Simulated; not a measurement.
# SiSc2C2Mo2P2, a composed functional: a self-consistent calculation at fixed positions

Program: an electronic-structure code (development build), plane waves with its own PAW datasets. The cell is a stack of two films. It was generated, and needn't be a real material.

## Input

Lengths are in Å, energies in eV and positions fractional. Keys for the starting density, mixing and convergence are left out.

```yaml
crystal:
  lattice:
    - [3.247771, -0.012875, -0.002821]
    - [0.012813, -3.312357, 0.015546]
    - [-0.009979, -0.055252, 11.873312]
  atoms:
    - { symbol: Si, position: [0.522004, 0.58709, 0.445281] }
    - { symbol: Sc, position: [0.567746, 0.54775, 0.090437] }
    - { symbol: Sc, position: [0.033668, 0.039962, 0.291833] }
    - { symbol: C, position: [0.582785, 0.576735, 0.291746] }
    - { symbol: C, position: [0.08856, 0.079674, 0.071487] }
    - { symbol: Mo, position: [0.82841, 0.998712, 0.701245], spin: 2.0 }
    - { symbol: Mo, position: [0.371279, 0.002429, 0.910006], spin: 2.0 }
    - { symbol: P, position: [0.344753, 0.469662, 0.620597] }
    - { symbol: P, position: [0.875248, 0.489648, 0.831583] }
kpoints:
  mp_grid: { grid: [6, 5, 2], shift: [0.5, 0.0, 0.5] }
magnetization:
  spin_polarized: true
scf:
  occupations: { method: fermi_dirac }
hamiltonian:
  pseudopotentials: { kind: paw }
  xc: { exchange: r2scan, correlation: pbesol }
basis:
  ecutwfc: 500
```

## Result

- Free energy: -16909.4138 eV per cell, -1878.8238 eV per atom (its zero depends on the PAW datasets)
- Energy extrapolated to zero smearing: -16909.3365 eV per cell
- Valence electrons: 72
- k-points at the start of the run: 30
- Spin: collinear, with every site's spin moment under 0.01 μB

Electrons near each atom are the smooth valence density's integral over a sphere (radii in Å: Si 1.40, Sc 1.40, C 1.06, Mo 1.40, P 1.39). The spheres may overlap, only waves up to 11 Å⁻¹ are summed, and the values aren't ionic charges.

| Atom | Electrons |
|---|---|
| Si 1 | 3.70 |
| Sc 2 | 9.88 |
| Sc 3 | 9.79 |
| C 4 | 3.97 |
| C 5 | 3.78 |
| Mo 6 | 13.12 |
| Mo 7 | 12.91 |
| P 8 | 5.03 |
| P 9 | 5.49 |

Long-wave Fourier components of the smooth valence density, as its integral over the cell times exp(-iG·r), in electrons:

| h k l | d, Å | Re | Im |
|---|---|---|---|
| 0 0 1 | 11.873 | 11.3 | 4.75 |
| 0 0 2 | 5.936 | -9.23 | 0.39 |
| 0 0 3 | 3.958 | 11.8 | 1.11 |
| 0 1 0 | 3.312 | 11.6 | 0.40 |
| 1 0 0 | 3.248 | -2.44 | 2.50 |
| 0 1 1 | 3.198 | 2.20 | 8.08 |
| 0 1 -1 | 3.183 | 0.67 | -7.83 |
| 1 0 -1 | 3.134 | -4.55 | -4.04 |
| 1 0 1 | 3.131 | -10.3 | -4.57 |
| 0 0 4 | 2.968 | -4.83 | -2.65 |
| 0 1 2 | 2.904 | -6.81 | 8.55 |
| 0 1 -2 | 2.881 | -7.83 | -7.00 |
| 1 0 -2 | 2.851 | -18.2 | -7.98 |
| 1 0 2 | 2.847 | -3.25 | -7.63 |

This state isn't known to be the ground state.
